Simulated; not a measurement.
# P2ZrH2O6, r2SCAN: a self-consistent calculation at fixed positions

Program: an electronic-structure code (development build), plane waves with its own PAW datasets. The cell is strained, with displaced atoms. It was generated, and needn't be a real material. It carries a charge of -1 e.

## Input

Lengths are in Å, energies in eV and positions fractional. Keys for the starting density, mixing and convergence are left out.

```yaml
crystal:
  lattice:
    - [5.314327, -0.005201, 0.013342]
    - [-2.661668, 4.771735, 0.079696]
    - [0.013738, 0.102691, 5.627042]
  atoms:
    - { symbol: P, position: [0.332536, 0.679473, 0.304222] }
    - { symbol: P, position: [0.691624, 0.334515, 0.702433] }
    - { symbol: Zr, position: [0.982764, 0.996777, 0.007215] }
    - { symbol: H, position: [0.334264, 0.635883, 0.573722] }
    - { symbol: H, position: [0.676519, 0.341932, 0.442314] }
    - { symbol: O, position: [0.173088, 0.832331, 0.200937] }
    - { symbol: O, position: [0.183473, 0.358902, 0.216458] }
    - { symbol: O, position: [0.633474, 0.79467, 0.223532] }
    - { symbol: O, position: [0.832375, 0.184697, 0.797189] }
    - { symbol: O, position: [0.83672, 0.628928, 0.799331] }
    - { symbol: O, position: [0.34723, 0.1808, 0.790886] }
kpoints:
  mp_grid: { grid: [4, 4, 3], shift: [0.5, 0.5, 0.5] }
magnetization:
  spin_polarized: false
scf:
  occupations: { method: gaussian, width: 0.0447 }
  lower_state_search: "off"
hamiltonian:
  pseudopotentials: { kind: paw }
  xc: r2scan
total_charge: -1
basis:
  ecutwfc: 500
```

## Result

- Free energy: -9156.3547 eV per cell, -832.3959 eV per atom (its zero depends on the PAW datasets)
- Energy extrapolated to zero smearing: -9156.3504 eV per cell
- Valence electrons: 61
- k-points at the start of the run: 24
- Spin: not polarised

Electrons near each atom are the smooth valence density's integral over a sphere (radii in Å: P 1.39, Zr 1.40, H 0.66, O 0.95). The spheres may overlap, only waves up to 11 Å⁻¹ are summed, and the values aren't ionic charges.

| Atom | Electrons |
|---|---|
| P 1 | 8.48 |
| P 2 | 8.66 |
| Zr 3 | 10.73 |
| H 4 | 0.69 |
| H 5 | 0.73 |
| O 6 | 5.98 |
| O 7 | 5.87 |
| O 8 | 6.07 |
| O 9 | 6.12 |
| O 10 | 5.96 |
| O 11 | 5.86 |

Long-wave Fourier components of the smooth valence density, as the integral over the cell of the density times exp(-iG·r), in electrons:

| h k l | d, Å | Re | Im |
|---|---|---|---|
| 0 0 1 | 5.624 | 14.1 | -0.50 |
| 0 1 0 | 4.767 | 6.18 | -0.05 |
| 1 -1 0 | 4.646 | 7.57 | 0.17 |
| 1 0 0 | 4.638 | 8.58 | 0.19 |
| 0 1 1 | 3.703 | 22.8 | -0.52 |
| 1 0 1 | 3.618 | -2.81 | 1.65 |
| 1 -1 -1 | 3.606 | -3.63 | 1.29 |
| 0 1 -1 | 3.573 | -4.65 | 0.54 |
| 1 -1 1 | 3.559 | 20.8 | -2.42 |
| 1 0 -1 | 3.540 | 21.7 | -0.43 |
| 0 0 2 | 2.812 | -18.1 | 0.88 |
| 1 -2 0 | 2.730 | 0.88 | -0.23 |
| 1 1 0 | 2.725 | 1.01 | -1.13 |
| 2 -1 0 | 2.657 | -0.01 | -1.31 |

This state isn't known to be the ground state.
